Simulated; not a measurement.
# Au2TbSi2, a composed functional: a self-consistent calculation at fixed positions

Program: an electronic-structure code (development build), plane waves with its own PAW datasets. The cell is a known structure type with other elements put in, then strained and with its atoms displaced. It was generated, and needn't be a real material.

## Input

Lengths are in Å, energies in eV and positions fractional. Keys for the starting density, mixing and convergence are left out.

```yaml
crystal:
  lattice:
    - [0.029459, 4.214839, 0.016036]
    - [4.34155, 0.029459, 0.013586]
    - [2.169227, 2.102936, -5.092937]
  atoms:
    - { symbol: Au, position: [0.731083, 0.245395, 0.487723] }
    - { symbol: Au, position: [0.219996, 0.756118, 0.498779] }
    - { symbol: Tb, position: [0.004487, 0.990704, 0.006176] }
    - { symbol: Si, position: [0.386012, 0.402702, 0.198194] }
    - { symbol: Si, position: [0.621343, 0.609012, 0.780718] }
kpoints:
  mp_grid: { grid: [5, 5, 4], shift: [0.0, 0.5, 0.5] }
magnetization:
  spin_polarized: false
scf:
  occupations: { method: cold, width: 0.0562 }
  lower_state_search: "off"
hamiltonian:
  pseudopotentials: { kind: paw }
  xc:
    exchange: { pbe: { weight: 1.0, kappa: 0.777, mu: 0.1019 } }
    correlation: pbe
basis:
  ecutwfc: 420
```

## Result

- Free energy: -36932.8976 eV per cell, -7386.5795 eV per atom (its zero depends on the PAW datasets)
- Energy extrapolated to zero smearing: -36932.8880 eV per cell
- Valence electrons: 65
- k-points at the start of the run: 50
- Spin: not polarised

Electrons near each atom are the smooth valence density's integral over a sphere (radii in Å: Au 1.40, Tb 1.40, Si 1.40). The spheres may overlap, only waves up to 11 Å⁻¹ are summed, and the values aren't ionic charges.

| Atom | Electrons |
|---|---|
| Au 1 | 17.96 |
| Au 2 | 17.98 |
| Tb 3 | 16.83 |
| Si 4 | 3.63 |
| Si 5 | 3.66 |

Long-wave Fourier components of the smooth valence density, as its integral over the cell times exp(-iG·r), in electrons:

| h k l | d, Å | Re | Im |
|---|---|---|---|
| 0 0 1 | 5.108 | -14.8 | -1.86 |
| 0 1 0 | 4.004 | 11.8 | 0.93 |
| 0 1 1 | 3.986 | 8.92 | 0.12 |
| 1 0 0 | 3.906 | 12.0 | -0.18 |
| 1 0 1 | 3.886 | 10.6 | -1.07 |
| 1 1 1 | 3.045 | -9.31 | -4.63 |
| 1 -1 0 | 3.003 | -9.40 | -4.69 |
| 0 1 -1 | 2.687 | 11.0 | 0.99 |
| 0 1 2 | 2.671 | 13.1 | 0.01 |
| 1 0 -1 | 2.658 | 9.58 | -0.09 |
| 1 0 2 | 2.639 | 9.97 | -1.24 |
| 1 1 0 | 2.627 | 30.9 | 3.36 |
| 1 1 2 | 2.604 | 30.4 | 4.24 |
| 1 -1 -1 | 2.590 | 30.4 | 1.83 |

This state isn't known to be the ground state.
